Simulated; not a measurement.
# N2H8F2, r2SCAN: a self-consistent calculation at fixed positions

Program: an electronic-structure code (development build), plane waves with its own PAW datasets. The cell is strained, with displaced atoms. It was generated, and needn't be a real material.

## Input

Lengths are in Å, energies in eV and positions fractional. Keys for the starting density, mixing and convergence are left out.

```yaml
crystal:
  lattice:
    - [4.399855, 0.019835, -0.115732]
    - [-2.18275, 3.760961, 0.02671]
    - [-0.186747, -0.058052, 7.080188]
  atoms:
    - { symbol: "N", position: [0.327718, 0.664675, 0.375017] }
    - { symbol: "N", position: [0.674676, 0.335038, 0.875393] }
    - { symbol: H, position: [0.332686, 0.65581, 0.233684] }
    - { symbol: H, position: [0.667389, 0.334729, 0.728849] }
    - { symbol: H, position: [0.446617, 0.53973, 0.426054] }
    - { symbol: H, position: [0.91535, 0.458432, 0.92036] }
    - { symbol: H, position: [0.454953, 0.915674, 0.422104] }
    - { symbol: H, position: [0.550987, 0.46279, 0.9223] }
    - { symbol: H, position: [0.085094, 0.544701, 0.419661] }
    - { symbol: H, position: [0.534442, 0.078376, 0.922632] }
    - { symbol: F, position: [0.33451, 0.662238, 0.000646] }
    - { symbol: F, position: [0.675771, 0.346462, 0.499039] }
kpoints:
  mp_grid: { grid: [5, 5, 3], shift: [0.0, 0.0, 0.0] }
magnetization:
  spin_polarized: false
scf:
  occupations: { method: fermi_dirac }
  lower_state_search: "off"
hamiltonian:
  pseudopotentials: { kind: paw }
  xc: r2scan
basis:
  ecutwfc: 500
```

## Result

- Free energy: -2521.7089 eV per cell, -210.1424 eV per atom (its zero depends on the PAW datasets)
- Energy extrapolated to zero smearing: -2521.7089 eV per cell
- Valence electrons: 32
- k-points at the start of the run: 38
- Spin: not polarised

Electrons near each atom are the smooth valence density's integral over a sphere (radii in Å: N 1.02, H 0.66, F 0.96). The spheres may overlap, only waves up to 11 Å⁻¹ are summed, and the values aren't ionic charges.

| Atom | Electrons |
|---|---|
| N 1 | 5.85 |
| N 2 | 5.79 |
| H 3 | 0.98 |
| H 4 | 0.92 |
| H 5 | 1.04 |
| H 6 | 1.08 |
| H 7 | 0.99 |
| H 8 | 0.95 |
| H 9 | 1.00 |
| H 10 | 0.92 |
| F 11 | 6.74 |
| F 12 | 6.74 |

Long-wave Fourier components of the smooth valence density, as its integral over the cell times exp(-iG·r), in electrons:

| h k l | d, Å | Re | Im |
|---|---|---|---|
| 0 0 1 | 7.072 | -0.02 | -0.07 |
| 1 0 0 | 3.811 | -11.7 | 0.18 |
| 1 -1 0 | 3.783 | -12.1 | 0.08 |
| 0 1 0 | 3.770 | -12.9 | 0.21 |
| 0 0 2 | 3.536 | 12.9 | 10.6 |
| 1 0 -1 | 3.433 | 6.17 | -4.63 |
| 1 -1 -1 | 3.389 | -6.18 | 4.83 |
| 0 1 -1 | 3.350 | -5.87 | 4.23 |
| 0 1 1 | 3.305 | 6.39 | 4.33 |
| 1 -1 1 | 3.286 | 6.12 | 4.78 |
| 1 0 1 | 3.282 | -6.58 | -4.47 |
| 1 0 -2 | 2.664 | -5.02 | 3.88 |
| 1 -1 -2 | 2.633 | -5.00 | 4.17 |
| 0 1 -2 | 2.600 | -5.65 | 4.15 |

This state isn't known to be the ground state.
